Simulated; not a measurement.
# Y4Pd4Pb2, r2SCAN: a self-consistent calculation at fixed positions

Program: an electronic-structure code (development build), plane waves with its own PAW datasets. The cell is disordered. It was generated, and needn't be a real material.

## Input

Lengths are in Å, energies in eV and positions fractional. Keys for the starting density, mixing and convergence are left out.

```yaml
crystal:
  lattice:
    - [6.032392, 0.82498, 0.96351]
    - [-0.398409, 7.04211, 0.367944]
    - [-0.778136, -0.066745, 5.22675]
  atoms:
    - { symbol: "Y", position: [0.940145, 0.374486, 0.897536] }
    - { symbol: "Y", position: [0.771648, 0.694003, 0.484938] }
    - { symbol: "Y", position: [0.389891, 0.017957, 0.380163] }
    - { symbol: "Y", position: [0.469752, 0.65705, 0.975842] }
    - { symbol: Pd, position: [0.632136, 0.345366, 0.311481] }
    - { symbol: Pd, position: [0.395826, 0.297025, 0.765077] }
    - { symbol: Pd, position: [0.242052, 0.645446, 0.495806] }
    - { symbol: Pd, position: [0.670374, 0.01168, 0.903433] }
    - { symbol: Pb, position: [0.172171, 0.996704, 0.87668] }
    - { symbol: Pb, position: [0.923073, 0.053691, 0.292558] }
kpoints:
  mp_grid: { grid: [3, 3, 4], shift: [0.5, 0.0, 0.0] }
magnetization:
  spin_polarized: false
scf:
  occupations: { method: fermi_dirac }
  lower_state_search: "off"
hamiltonian:
  pseudopotentials: { kind: paw }
  xc: r2scan
basis:
  ecutwfc: 500
```

## Result

- Free energy: -67225.3764 eV per cell, -6722.5376 eV per atom (its zero depends on the PAW datasets)
- Energy extrapolated to zero smearing: -67225.2521 eV per cell
- Valence electrons: 144
- k-points at the start of the run: 19
- Spin: not polarised

Electrons near each atom are the smooth valence density's integral over a sphere (radii in Å: Y 1.40, Pd 1.40, Pb 1.40). The spheres may overlap, only waves up to 11 Å⁻¹ are summed, and the values aren't ionic charges.

| Atom | Electrons |
|---|---|
| Y 1 | 8.88 |
| Y 2 | 8.98 |
| Y 3 | 9.02 |
| Y 4 | 8.99 |
| Pd 5 | 17.40 |
| Pd 6 | 17.40 |
| Pd 7 | 17.27 |
| Pd 8 | 17.39 |
| Pb 9 | 12.41 |
| Pb 10 | 12.43 |

Long-wave Fourier components of the smooth valence density, as its integral over the cell times exp(-iG·r), in electrons:

| h k l | d, Å | Re | Im |
|---|---|---|---|
| 0 1 0 | 7.029 | 10.5 | -12.5 |
| 1 0 0 | 6.141 | -20.8 | -0.13 |
| 0 0 1 | 5.279 | -1.69 | 6.35 |
| 1 1 0 | 4.835 | 18.9 | 13.2 |
| 1 -1 0 | 4.439 | -2.27 | -2.75 |
| 0 1 1 | 4.319 | 19.7 | -11.1 |
| 0 1 -1 | 4.130 | 14.6 | -13.6 |
| 1 0 1 | 4.013 | 15.9 | 4.52 |
| 1 0 -1 | 3.994 | -18.7 | 14.2 |
| 1 1 1 | 3.631 | -15.8 | -31.9 |
| 0 2 0 | 3.514 | 8.28 | -4.83 |
| 1 1 -1 | 3.504 | 2.09 | 12.9 |
| 1 -1 -1 | 3.442 | 8.11 | 5.79 |
| 1 -1 1 | 3.355 | -0.44 | 17.4 |

This state isn't known to be the ground state.
